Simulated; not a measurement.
# Sn2PrIr2, r2SCAN: a self-consistent calculation at fixed positions

Program: an electronic-structure code (development build), plane waves with its own PAW datasets. The cell is a known structure type with other elements put in, at an estimated volume. It was generated, and needn't be a real material.

## Input

Lengths are in Å, energies in eV and positions fractional. Keys for the starting density, mixing and convergence are left out.

```yaml
crystal:
  lattice:
    - [0.0, 4.531769, 0.0]
    - [4.531769, 0.0, 0.0]
    - [2.265884, 2.265884, -5.182526]
  atoms:
    - { symbol: Sn, position: [0.375, 0.375, 0.25] }
    - { symbol: Sn, position: [0.625, 0.625, 0.75] }
    - { symbol: Pr, position: [0.0, 0.0, 0.0] }
    - { symbol: Ir, position: [0.75, 0.25, 0.5] }
    - { symbol: Ir, position: [0.25, 0.75, 0.5] }
kpoints:
  mp_grid: { grid: [4, 4, 4], shift: [0.0, 0.0, 0.5] }
magnetization:
  spin_polarized: false
scf:
  occupations: { method: fermi_dirac, width: 0.0262 }
  lower_state_search: standard
hamiltonian:
  pseudopotentials: { kind: paw }
  xc: r2scan
basis:
  ecutwfc: 500
```

## Result

- Free energy: -42924.1597 eV per cell, -8584.8319 eV per atom (its zero depends on the PAW datasets)
- Energy extrapolated to zero smearing: -42924.1403 eV per cell
- Valence electrons: 75
- k-points at the start of the run: 11
- Spin: not polarised

Electrons near each atom are the smooth valence density's integral over a sphere (radii in Å: Sn 1.40, Pr 1.40, Ir 1.40). The spheres may overlap, only waves up to 11 Å⁻¹ are summed, and the values aren't ionic charges.

| Atom | Electrons |
|---|---|
| Sn 1 | 12.67 |
| Sn 2 | 12.67 |
| Pr 3 | 10.32 |
| Ir 4 | 16.03 |
| Ir 5 | 16.03 |

Long-wave Fourier components of the smooth valence density, as its integral over the cell times exp(-iG·r), in electrons:

| h k l | d, Å | Re | Im |
|---|---|---|---|
| 0 0 1 | 5.183 | -18.8 | 0.00 |
| 0 1 0 | 4.152 | -6.49 | 0.00 |
| 0 1 1 | 4.152 | -6.49 | 0.00 |
| 1 0 0 | 4.152 | -6.49 | 0.00 |
| 1 0 1 | 4.152 | -6.49 | 0.00 |
| 1 1 1 | 3.204 | 1.91 | 0.00 |
| 1 -1 0 | 3.204 | 1.91 | 0.00 |
| 0 1 2 | 2.748 | 15.5 | 0.00 |
| 0 1 -1 | 2.748 | 15.5 | 0.00 |
| 1 0 2 | 2.748 | 15.5 | 0.00 |
| 1 0 -1 | 2.748 | 15.5 | 0.00 |
| 1 1 0 | 2.725 | 22.8 | 0.00 |
| 1 1 2 | 2.725 | 22.8 | 0.00 |
| 1 -1 1 | 2.725 | 22.8 | 0.00 |

This state isn't known to be the ground state.
